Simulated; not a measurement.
# NdBaFe2O5, RPBE: a self-consistent calculation at fixed positions

Program: an electronic-structure code (development build), plane waves with its own PAW datasets. The cell is strained, with displaced atoms. It was generated, and needn't be a real material.

## Input

Lengths are in Å, energies in eV and positions fractional. Keys for the starting density, mixing and convergence are left out.

```yaml
crystal:
  lattice:
    - [4.077045, 0.014882, 0.077845]
    - [0.014839, 3.957813, 0.075303]
    - [0.149994, 0.145515, 7.866014]
  atoms:
    - { symbol: Nd, position: [0.994503, 0.993103, 0.502519] }
    - { symbol: Ba, position: [0.996468, 0.017658, 0.991712] }
    - { symbol: Fe, position: [0.499552, 0.487955, 0.261106] }
    - { symbol: Fe, position: [0.478992, 0.495188, 0.733767] }
    - { symbol: O, position: [0.492734, 0.506158, 0.00116] }
    - { symbol: O, position: [0.506583, 0.010962, 0.298951] }
    - { symbol: O, position: [0.503685, 0.002596, 0.690607] }
    - { symbol: O, position: [0.985255, 0.479291, 0.301267] }
    - { symbol: O, position: [0.053305, 0.488951, 0.704746] }
kpoints:
  mp_grid: { grid: [5, 5, 3], shift: [0.5, 0.0, 0.0] }
magnetization:
  spin_polarized: false
scf:
  occupations: { method: gaussian, width: 0.0762 }
  lower_state_search: "off"
hamiltonian:
  pseudopotentials: { kind: paw }
  xc: rpbe
basis:
  ecutwfc: 420
```

## Result

- Free energy: -25119.2316 eV per cell, -2791.0257 eV per atom (its zero depends on the PAW datasets)
- Energy extrapolated to zero smearing: -25119.1853 eV per cell
- Valence electrons: 86
- k-points at the start of the run: 38
- Spin: not polarised

Electrons near each atom are the smooth valence density's integral over a sphere (radii in Å: Nd 1.40, Ba 1.40, Fe 1.40, O 0.95). The spheres may overlap, only waves up to 11 Å⁻¹ are summed, and the values aren't ionic charges.

| Atom | Electrons |
|---|---|
| Nd 1 | 11.44 |
| Ba 2 | 7.37 |
| Fe 3 | 15.89 |
| Fe 4 | 16.19 |
| O 5 | 5.59 |
| O 6 | 5.62 |
| O 7 | 5.63 |
| O 8 | 5.61 |
| O 9 | 5.68 |

Long-wave Fourier components of the smooth valence density, as the integral over the cell of the density times exp(-iG·r), in electrons:

| h k l | d, Å | Re | Im |
|---|---|---|---|
| 0 0 1 | 7.858 | -8.01 | 0.46 |
| 1 0 0 | 4.075 | -17.3 | -2.46 |
| 0 1 0 | 3.956 | -17.1 | -2.83 |
| 0 0 2 | 3.929 | -22.7 | -0.83 |
| 1 0 1 | 3.675 | -2.18 | 0.41 |
| 0 1 1 | 3.587 | -7.71 | 0.10 |
| 1 0 -1 | 3.562 | -9.47 | -0.46 |
| 0 1 -1 | 3.481 | -5.48 | -0.32 |
| 1 0 2 | 2.884 | 25.2 | 3.97 |
| 1 1 0 | 2.847 | 18.3 | 3.73 |
| 0 1 2 | 2.841 | 27.2 | 2.45 |
| 1 -1 0 | 2.829 | 18.4 | 2.83 |
| 1 0 -2 | 2.776 | 26.9 | 0.49 |
| 0 1 -2 | 2.737 | 25.4 | 2.03 |

This state isn't known to be the ground state. Spin polarisation was switched off, and a magnetic state may lie much lower.
